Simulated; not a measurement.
# DyO4BrBi2, a composed functional: a self-consistent calculation at fixed positions

Program: an electronic-structure code (development build), plane waves with its own PAW datasets. The cell is a known structure type with other elements put in, then strained and with its atoms displaced. It was generated, and needn't be a real material.

## Input

Lengths are in Å, energies in eV and positions fractional. Keys for the starting density, mixing and convergence are left out.

```yaml
crystal:
  lattice:
    - [3.789345, -0.015769, 0.0148]
    - [-0.015769, 3.805026, -0.047924]
    - [0.034928, -0.113101, 8.941383]
  atoms:
    - { symbol: Dy, position: [0.003605, 0.014714, 0.990522] }
    - { symbol: O, position: [0.482992, 0.013428, 0.837048] }
    - { symbol: O, position: [0.013767, 0.480349, 0.839288] }
    - { symbol: O, position: [0.524403, 0.981958, 0.154126] }
    - { symbol: O, position: [0.008433, 0.513443, 0.153026] }
    - { symbol: Br, position: [0.995357, 0.984358, 0.495488] }
    - { symbol: Bi, position: [0.486023, 0.494292, 0.723236] }
    - { symbol: Bi, position: [0.48061, 0.524105, 0.273569] }
kpoints:
  mp_grid: { grid: [5, 5, 2], shift: [0.5, 0.0, 0.5] }
magnetization:
  spin_polarized: false
scf:
  occupations: { method: fermi_dirac, width: 0.0583 }
  lower_state_search: "off"
hamiltonian:
  pseudopotentials: { kind: paw }
  xc:
    exchange: { pbe: { weight: 1.0, kappa: 0.916, mu: 0.1953 } }
    correlation: pbesol
basis:
  ecutwfc: 420
```

## Result

- Free energy: -40385.5974 eV per cell, -5048.1997 eV per atom (its zero depends on the PAW datasets)
- Energy extrapolated to zero smearing: -40385.4572 eV per cell
- Valence electrons: 81
- k-points at the start of the run: 25
- Spin: not polarised

Electrons near each atom are the smooth valence density's integral over a sphere (radii in Å: Dy 1.40, O 0.95, Br 1.40, Bi 1.40). The spheres may overlap, only waves up to 11 Å⁻¹ are summed, and the values aren't ionic charges.

| Atom | Electrons |
|---|---|
| Dy 1 | 18.00 |
| O 2 | 5.76 |
| O 3 | 5.77 |
| O 4 | 5.73 |
| O 5 | 5.73 |
| Br 6 | 6.12 |
| Bi 7 | 12.94 |
| Bi 8 | 12.91 |

Long-wave Fourier components of the smooth valence density, as the integral over the cell of the density times exp(-iG·r), in electrons:

| h k l | d, Å | Re | Im |
|---|---|---|---|
| 0 0 1 | 8.939 | 20.8 | 1.19 |
| 0 0 2 | 4.470 | -8.56 | 1.26 |
| 0 1 0 | 3.804 | -0.50 | 0.10 |
| 1 0 0 | 3.789 | -0.37 | -2.67 |
| 0 1 -1 | 3.533 | 9.76 | -2.50 |
| 1 0 1 | 3.498 | 14.3 | 0.31 |
| 1 0 -1 | 3.479 | 12.4 | -1.05 |
| 0 1 1 | 3.469 | 16.5 | -1.05 |
| 0 0 3 | 2.980 | -0.96 | 0.83 |
| 0 1 -2 | 2.934 | 28.0 | -3.52 |
| 1 0 2 | 2.901 | 30.7 | 3.40 |
| 1 0 -2 | 2.879 | 27.9 | -0.43 |
| 0 1 2 | 2.861 | 30.0 | 0.34 |
| 1 -1 0 | 2.696 | 11.1 | 3.93 |

This state isn't known to be the ground state. Spin polarisation was switched off, and a magnetic state may lie much lower.
